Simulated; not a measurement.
# Y2As2O8, a composed functional: a self-consistent calculation at fixed positions

Program: an electronic-structure code (development build), plane waves with its own PAW datasets. The cell is strained, with displaced atoms. It was generated, and needn't be a real material.

## Input

Lengths are in Å, energies in eV and positions fractional. Keys for the starting density, mixing and convergence are left out.

```yaml
crystal:
  lattice:
    - [-3.416107, 3.401536, 3.13474]
    - [3.394514, -3.390496, 3.098874]
    - [3.377936, 3.352324, -3.122606]
  atoms:
    - { symbol: "Y", position: [0.963396, 0.99645, 0.98022] }
    - { symbol: "Y", position: [0.741294, 0.258727, 0.494111] }
    - { symbol: As, position: [0.478353, 0.452878, 0.003656] }
    - { symbol: As, position: [0.275261, 0.763325, 0.505732] }
    - { symbol: O, position: [0.467515, 0.277434, 0.204082] }
    - { symbol: O, position: [0.021597, 0.342929, 0.323237] }
    - { symbol: O, position: [0.134841, 0.322596, 0.833114] }
    - { symbol: O, position: [0.057523, 0.761544, 0.702903] }
    - { symbol: O, position: [0.259932, 0.947138, 0.312947] }
    - { symbol: O, position: [0.700083, 0.517305, 0.810992] }
    - { symbol: O, position: [0.613983, 0.924985, 0.68294] }
    - { symbol: O, position: [0.701507, 0.879875, 0.167647] }
kpoints:
  mp_grid: { grid: [4, 4, 4], shift: [0.5, 0.0, 0.0] }
magnetization:
  spin_polarized: false
scf:
  occupations: { method: fermi_dirac }
  lower_state_search: "off"
hamiltonian:
  pseudopotentials: { kind: paw }
  xc: { exchange: r2scan, correlation: pbesol }
basis:
  ecutwfc: 500
```

## Result

- Free energy: -22037.1822 eV per cell, -1836.4318 eV per atom (its zero depends on the PAW datasets)
- Energy extrapolated to zero smearing: -22037.1822 eV per cell
- Valence electrons: 100
- k-points at the start of the run: 32
- Spin: not polarised

Electrons near each atom are the smooth valence density's integral over a sphere (radii in Å: Y 1.40, As 1.40, O 0.95). The spheres may overlap, only waves up to 11 Å⁻¹ are summed, and the values aren't ionic charges.

| Atom | Electrons |
|---|---|
| Y 1 | 9.57 |
| Y 2 | 9.49 |
| As 3 | 15.79 |
| As 4 | 16.03 |
| O 5 | 5.91 |
| O 6 | 5.78 |
| O 7 | 5.96 |
| O 8 | 5.75 |
| O 9 | 5.82 |
| O 10 | 5.76 |
| O 11 | 6.08 |
| O 12 | 5.75 |

Long-wave Fourier components of the smooth valence density, as the integral over the cell of the density times exp(-iG·r), in electrons:

| h k l | d, Å | Re | Im |
|---|---|---|---|
| 1 -1 0 | 4.809 | 0.42 | -0.67 |
| 0 0 1 | 4.755 | 0.63 | 0.91 |
| 1 0 -1 | 4.602 | -1.08 | 2.18 |
| 1 0 0 | 4.589 | -5.66 | -3.49 |
| 0 1 -1 | 4.573 | 0.07 | -5.04 |
| 0 1 0 | 4.571 | -0.66 | 0.35 |
| 1 -1 -1 | 3.386 | 38.9 | -0.63 |
| 1 -1 1 | 3.377 | 38.0 | 1.14 |
| 1 1 -1 | 3.117 | -2.01 | 8.93 |
| 2 -1 -1 | 2.741 | -15.7 | -12.9 |
| 2 -1 0 | 2.736 | -10.3 | 13.4 |
| 1 -2 0 | 2.724 | -10.4 | 14.9 |
| 1 -2 1 | 2.723 | -12.2 | -6.95 |
| 1 0 -2 | 2.718 | -12.5 | -14.4 |

This state isn't known to be the ground state.
